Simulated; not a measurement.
# Cr2Os2, PBE with spin-orbit coupling: a self-consistent calculation at fixed positions

Program: an electronic-structure code (development build), plane waves with its own PAW datasets. The cell is a known structure type with other elements put in, at an estimated volume, with no exact symmetry. It was generated, and needn't be a real material.

## Input

Lengths are in Å, energies in eV and positions fractional. Keys for the starting density, mixing and convergence are left out.

```yaml
crystal:
  lattice:
    - [2.898362, -0.017293, 0.002419]
    - [-0.017293, 2.943799, -0.001631]
    - [0.004838, -0.003262, 5.884342]
  atoms:
    - { symbol: Cr, position: [0.027432, 0.013188, 0.01471], spin: 2.79, spin_axis: [0.0, 0.0, 1.0] }
    - { symbol: Os, position: [0.50958, 0.484767, 0.2478185] }
    - { symbol: Cr, position: [0.027432, 0.013188, 0.51471], spin: 2.79, spin_axis: [0.86603, 0.0, 0.5] }
    - { symbol: Os, position: [0.50958, 0.484767, 0.7478185] }
kpoints:
  mp_grid: { grid: [6, 6, 3], shift: [0.5, 0.5, 0.5] }
magnetization:
  noncollinear: true
  spin_orbit: true
scf:
  occupations: { method: fermi_dirac, width: 0.1257 }
hamiltonian:
  pseudopotentials: { kind: paw_fr }
  xc: pbe
basis:
  ecutwfc: 420
```

## Result

The moments were held by a constraint that the input above leaves out: spin_locking {"lock_directions": true}.

- Free energy: -29582.4287 eV per cell, -7395.6072 eV per atom (its zero depends on the PAW datasets)
- Energy extrapolated to zero smearing: -29582.2783 eV per cell
- Valence electrons: 60
- k-points at the start of the run: 108
- Spin: spinor wavefunctions, with every site's spin moment under 0.01 μB

Electrons near each atom are the smooth valence density's integral over a sphere (radii in Å: Cr 1.40, Os 1.40). The spheres may overlap, only waves up to 11 Å⁻¹ are summed, and the values aren't ionic charges.

| Atom | Electrons |
|---|---|
| Cr 1 | 14.24 |
| Os 2 | 15.23 |
| Cr 3 | 14.24 |
| Os 4 | 15.23 |

Long-wave Fourier components of the smooth valence density, as its integral over the cell times exp(-iG·r), in electrons:

| h k l | d, Å | Re | Im |
|---|---|---|---|
| 0 1 0 | 2.944 | 0.84 | -3.30 |
| 0 0 2 | 2.942 | 0.51 | -3.97 |
| 1 0 0 | 2.898 | 0.67 | -2.14 |
| 0 1 -2 | 2.082 | 24.5 | 2.14 |
| 0 1 2 | 2.080 | 23.9 | -2.29 |
| 1 -1 0 | 2.078 | 24.3 | -2.90 |
| 1 0 2 | 2.066 | 23.4 | -5.10 |
| 1 0 -2 | 2.063 | 24.2 | -0.76 |
| 1 1 0 | 2.053 | 23.6 | -3.03 |
| 1 -1 2 | 1.699 | 3.22 | -1.98 |
| 1 -1 -2 | 1.696 | 3.64 | 2.31 |
| 1 1 2 | 1.684 | 2.59 | -4.94 |
| 1 1 -2 | 1.683 | 3.56 | -0.80 |
| 0 2 0 | 1.472 | 13.1 | -0.50 |
